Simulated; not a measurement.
# Al2Ge2Na2Be3F6, PBE: a self-consistent calculation at fixed positions

Program: an electronic-structure code (development build), plane waves with its own PAW datasets. The cell is a stack of two films. It was generated, and needn't be a real material.

## Input

Lengths are in Å, energies in eV and positions fractional. Keys for the starting density, mixing and convergence are left out.

```yaml
crystal:
  lattice:
    - [6.229711, 0.037551, -0.05568]
    - [0.026327, 4.337345, -0.024166]
    - [-0.08103, -0.050162, 9.159316]
  atoms:
    - { symbol: Al, position: [0.511757, 0.984269, 0.37065] }
    - { symbol: Al, position: [0.557081, 0.466956, 0.13776] }
    - { symbol: Ge, position: [0.777245, 0.494077, 0.384394] }
    - { symbol: Ge, position: [0.336752, 0.990241, 0.153534] }
    - { symbol: Na, position: [0.133276, 0.51319, 0.379773] }
    - { symbol: Na, position: [0.923745, 0.974389, 0.140289] }
    - { symbol: Be, position: [0.030596, 0.837294, 0.706804] }
    - { symbol: Be, position: [0.352903, 0.052276, 0.892153] }
    - { symbol: Be, position: [0.66636, 0.596263, 0.89321] }
    - { symbol: F, position: [0.890037, 0.632072, 0.790778] }
    - { symbol: F, position: [0.242609, 0.974094, 0.774768] }
    - { symbol: F, position: [0.542351, 0.853134, 0.945689] }
    - { symbol: F, position: [0.468153, 0.385044, 0.857207] }
    - { symbol: F, position: [0.11083, 0.630994, 0.580972] }
    - { symbol: F, position: [0.844722, 0.978975, 0.64872] }
kpoints:
  mp_grid: { grid: [3, 4, 2], shift: [0.0, 0.0, 0.5] }
magnetization:
  spin_polarized: false
scf:
  occupations: { method: fermi_dirac, width: 0.0281 }
  lower_state_search: "off"
hamiltonian:
  pseudopotentials: { kind: paw }
  xc: pbe
basis:
  ecutwfc: 420
```

## Result

- Free energy: -17769.2230 eV per cell, -1184.6149 eV per atom (its zero depends on the PAW datasets)
- Energy extrapolated to zero smearing: -17769.2114 eV per cell
- Valence electrons: 100
- k-points at the start of the run: 12
- Spin: not polarised

Electrons near each atom are the smooth valence density's integral over a sphere (radii in Å: Al 1.40, Ge 1.40, Na 1.40, Be 1.31, F 0.96). The spheres may overlap, only waves up to 11 Å⁻¹ are summed, and the values aren't ionic charges.

| Atom | Electrons |
|---|---|
| Al 1 | 2.05 |
| Al 2 | 2.13 |
| Ge 3 | 12.80 |
| Ge 4 | 13.24 |
| Na 5 | 8.83 |
| Na 6 | 8.35 |
| Be 7 | 7.04 |
| Be 8 | 6.01 |
| Be 9 | 4.67 |
| F 10 | 6.81 |
| F 11 | 6.90 |
| F 12 | 6.90 |
| F 13 | 6.80 |
| F 14 | 6.79 |
| F 15 | 6.82 |

Long-wave Fourier components of the smooth valence density, as its integral over the cell times exp(-iG·r), in electrons:

| h k l | d, Å | Re | Im |
|---|---|---|---|
| 0 0 1 | 9.158 | 2.21 | -2.47 |
| 1 0 0 | 6.229 | 5.69 | -0.68 |
| 1 0 -1 | 5.193 | -20.2 | -7.82 |
| 1 0 1 | 5.108 | -21.4 | -5.45 |
| 0 0 2 | 4.579 | -11.2 | 5.50 |
| 0 1 0 | 4.337 | 3.45 | 14.9 |
| 0 1 -1 | 3.936 | 29.3 | -1.08 |
| 0 1 1 | 3.903 | 17.5 | 0.18 |
| 1 0 -2 | 3.721 | 3.60 | 13.7 |
| 1 0 2 | 3.659 | -13.9 | -5.90 |
| 1 1 0 | 3.579 | -8.47 | -3.26 |
| 1 -1 0 | 3.539 | -6.26 | -19.5 |
| 1 1 -1 | 3.356 | 12.6 | -11.7 |
| 1 1 1 | 3.312 | -11.5 | -7.01 |

This state isn't known to be the ground state.
